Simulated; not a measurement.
# Np4, PBEsol: a self-consistent calculation at fixed positions

Program: an electronic-structure code (development build), plane waves with its own PAW datasets. The cell matches entry 9008586 of the Crystallography Open Database, at 1.000 times its volume per atom.

## Input

Lengths are in Å, energies in eV and positions fractional. Keys for the starting density, mixing and convergence are left out.

```yaml
crystal:
  lattice:
    - [4.897, 0.0, 0.0]
    - [0.0, 4.897, 0.0]
    - [0.0, 0.0, 3.388]
  atoms:
    - { symbol: Np, position: [0.0, 0.0, 0.0] }
    - { symbol: Np, position: [0.5, 0.5, 0.0] }
    - { symbol: Np, position: [0.0, 0.5, 0.625] }
    - { symbol: Np, position: [0.5, 0.0, 0.375] }
kpoints:
  mp_grid: { grid: [4, 4, 5], shift: [0.5, 0.5, 0.0] }
magnetization:
  spin_polarized: false
scf:
  occupations: { method: methfessel_paxton, width: 0.0771 }
  lower_state_search: "off"
hamiltonian:
  pseudopotentials: { kind: paw }
  xc: pbesol
basis:
  ecutwfc: 420
```

## Result

- Free energy: -57504.9578 eV per cell, -14376.2395 eV per atom (its zero depends on the PAW datasets)
- Energy extrapolated to zero smearing: -57504.9572 eV per cell
- Valence electrons: 60
- k-points at the start of the run: 9
- Spin: not polarised

Electrons near each atom are the smooth valence density's integral over a sphere (radii in Å: Np 1.40). The spheres may overlap, only waves up to 11 Å⁻¹ are summed, and the values aren't ionic charges.

| Atom | Electrons |
|---|---|
| Np 1 | 12.75 |
| Np 2 | 12.75 |
| Np 3 | 12.73 |
| Np 4 | 12.73 |

Long-wave Fourier components of the smooth valence density, as the integral over the cell of the density times exp(-iG·r), in electrons:

| h k l | d, Å | Re | Im |
|---|---|---|---|
| 1 1 0 | 3.463 | 0.03 | 0.00 |
| 1 -1 0 | 3.463 | 0.03 | 0.00 |
| 0 0 1 | 3.388 | 4.64 | 0.00 |
| 0 1 1 | 2.786 | 0.00 | -8.33 |
| 0 1 -1 | 2.786 | 0.00 | 8.33 |
| 1 0 1 | 2.786 | 0.00 | 8.33 |
| 1 0 -1 | 2.786 | 0.00 | -8.33 |
| 0 2 0 | 2.449 | 18.0 | 0.00 |
| 2 0 0 | 2.449 | 18.0 | 0.00 |
| 1 1 1 | 2.422 | 14.9 | 0.00 |
| 1 1 -1 | 2.422 | 14.9 | 0.00 |
| 1 -1 1 | 2.422 | 14.9 | 0.00 |
| 1 -1 -1 | 2.422 | 14.9 | 0.00 |
| 0 2 1 | 1.984 | 1.59 | 0.00 |

This state isn't known to be the ground state.
